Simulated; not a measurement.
# Sb2Zn2Rb2, HSE06: a self-consistent calculation at fixed positions

Program: an electronic-structure code (development build), plane waves with its own PAW datasets. The cell is a known structure type with other elements put in, then strained and with its atoms displaced. It was generated, and needn't be a real material.

## Input

Lengths are in Å, energies in eV and positions fractional. Keys for the starting density, mixing and convergence are left out.

```yaml
crystal:
  lattice:
    - [2.2431, 3.843754, -0.000836]
    - [-2.198814, 3.818186, -0.014596]
    - [0.034115, -0.022089, 10.903211]
  atoms:
    - { symbol: Sb, position: [0.308142, 0.370141, 0.248127] }
    - { symbol: Sb, position: [0.674884, 0.693296, 0.752085] }
    - { symbol: Zn, position: [0.310105, 0.328227, 0.740828] }
    - { symbol: Zn, position: [0.66536, 0.68578, 0.243069] }
    - { symbol: Rb, position: [0.972429, 0.990485, 0.005041] }
    - { symbol: Rb, position: [0.004984, 0.993948, 0.497021] }
kpoints:
  mp_grid: { grid: [3, 3, 1], shift: [0, 0, 0] }
magnetization:
  spin_polarized: false
scf:
  occupations: { method: fermi_dirac }
hamiltonian:
  pseudopotentials: { kind: paw }
  xc: hse06
basis:
  ecutwfc: 420
```

## Result

The hybrid ran on the mesh above. Its free energy and density were then corrected to a 5×5×2 mesh, by adding the change that a PBE run showed between the two meshes.

- Free energy: -26157.4145 eV per cell, -4359.5691 eV per atom (its zero depends on the PAW datasets)
- Valence electrons: 72
- k-points at the start of the run: 5
- Spin: not polarised

Electrons near each atom are the smooth valence density's integral over a sphere (radii in Å: Sb 1.40, Zn 1.40, Rb 1.40). The spheres may overlap, only waves up to 11 Å⁻¹ are summed, and the values aren't ionic charges.

| Atom | Electrons |
|---|---|
| Sb 1 | 13.33 |
| Sb 2 | 13.33 |
| Zn 3 | 11.37 |
| Zn 4 | 11.35 |
| Rb 5 | 7.49 |
| Rb 6 | 7.49 |

Long-wave Fourier components of the smooth valence density, as the integral over the cell of the density times exp(-iG·r), in electrons:

| h k l | d, Å | Re | Im |
|---|---|---|---|
| 0 0 1 | 10.903 | 0.19 | -0.40 |
| 0 0 2 | 5.452 | -32.8 | -2.28 |
| 1 0 0 | 3.862 | -6.25 | -0.34 |
| 1 1 0 | 3.831 | -12.9 | 2.66 |
| 0 1 0 | 3.824 | -8.44 | 3.13 |
| 1 0 1 | 3.644 | -2.55 | 1.90 |
| 1 0 -1 | 3.636 | 2.15 | 1.90 |
| 0 0 3 | 3.634 | -0.39 | -0.72 |
| 1 1 -1 | 3.619 | -2.64 | 3.62 |
| 0 1 -1 | 3.616 | 0.54 | -1.48 |
| 1 1 1 | 3.610 | 2.27 | -2.75 |
| 0 1 1 | 3.600 | -0.60 | 3.44 |
| 1 0 2 | 3.156 | 23.3 | 2.19 |
| 1 0 -2 | 3.146 | 24.5 | 0.98 |

This state isn't known to be the ground state.
